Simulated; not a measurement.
# Eu4Se8Ge2, r2SCAN: a self-consistent calculation at fixed positions

Program: an electronic-structure code (development build), plane waves with its own PAW datasets. The cell is strained, with displaced atoms. It was generated, and needn't be a real material.

## Input

Lengths are in Å, energies in eV and positions fractional. Keys for the starting density, mixing and convergence are left out.

```yaml
crystal:
  lattice:
    - [6.839838, -0.006198, -0.010982]
    - [-0.006278, 6.902334, 0.007722]
    - [-2.578429, 0.011063, 7.787613]
  atoms:
    - { symbol: Eu, position: [0.723982, 0.194039, 0.020744] }
    - { symbol: Eu, position: [0.29924, 0.739978, 0.973177] }
    - { symbol: Eu, position: [0.762789, 0.251189, 0.558411] }
    - { symbol: Eu, position: [0.258499, 0.709034, 0.449686] }
    - { symbol: Se, position: [0.09671, 0.264155, 0.394843] }
    - { symbol: Se, position: [0.965761, 0.790967, 0.629222] }
    - { symbol: Se, position: [0.082403, 0.287803, 0.935196] }
    - { symbol: Se, position: [0.938803, 0.793937, 0.117504] }
    - { symbol: Se, position: [0.573534, 0.492983, 0.285367] }
    - { symbol: Se, position: [0.484944, 0.985668, 0.714006] }
    - { symbol: Ge, position: [0.238482, 0.257186, 0.193908] }
    - { symbol: Ge, position: [0.720991, 0.759689, 0.799303] }
    - { symbol: Se, position: [0.476985, 0.945728, 0.275975] }
    - { symbol: Se, position: [0.557187, 0.50708, 0.772157] }
kpoints:
  mp_grid: { grid: [3, 3, 3], shift: [0.5, 0.0, 0.5] }
magnetization:
  spin_polarized: false
scf:
  occupations: { method: fermi_dirac, width: 0.091 }
  lower_state_search: standard
hamiltonian:
  pseudopotentials: { kind: paw }
  xc: r2scan
basis:
  ecutwfc: 500
```

## Result

- Free energy: -87537.7372 eV per cell, -6252.6955 eV per atom (its zero depends on the PAW datasets)
- Energy extrapolated to zero smearing: -87537.4582 eV per cell
- Valence electrons: 224
- k-points at the start of the run: 14
- Spin: not polarised

Electrons near each atom are the smooth valence density's integral over a sphere (radii in Å: Eu 1.40, Se 1.40, Ge 1.40). The spheres may overlap, only waves up to 11 Å⁻¹ are summed, and the values aren't ionic charges.

| Atom | Electrons |
|---|---|
| Eu 1 | 14.74 |
| Eu 2 | 14.73 |
| Eu 3 | 14.72 |
| Eu 4 | 14.75 |
| Se 5 | 15.26 |
| Se 6 | 15.09 |
| Se 7 | 15.41 |
| Se 8 | 15.07 |
| Se 9 | 15.07 |
| Se 10 | 15.30 |
| Ge 11 | 13.48 |
| Ge 12 | 13.60 |
| Se 13 | 15.14 |
| Se 14 | 15.49 |

Long-wave Fourier components of the smooth valence density, as the integral over the cell of the density times exp(-iG·r), in electrons:

| h k l | d, Å | Re | Im |
|---|---|---|---|
| 0 0 1 | 7.783 | 5.52 | -1.14 |
| 0 1 0 | 6.902 | 2.65 | 6.23 |
| 1 0 0 | 6.490 | -11.0 | 1.53 |
| 1 0 -1 | 6.004 | 30.5 | 6.48 |
| 0 1 1 | 5.170 | -18.0 | 0.11 |
| 0 1 -1 | 5.159 | 20.8 | -2.56 |
| 1 -1 0 | 4.731 | -4.25 | 9.90 |
| 1 1 0 | 4.726 | 6.90 | -9.83 |
| 1 -1 -1 | 4.536 | 7.94 | 11.0 |
| 1 1 -1 | 4.524 | -3.58 | -0.42 |
| 1 0 1 | 4.354 | -24.4 | -2.18 |
| 1 0 -2 | 3.930 | 28.0 | 3.10 |
| 0 0 2 | 3.892 | -11.3 | 2.91 |
| 1 1 1 | 3.683 | -9.97 | 5.83 |

This state isn't known to be the ground state. Spin polarisation was switched off, and a magnetic state may lie much lower.
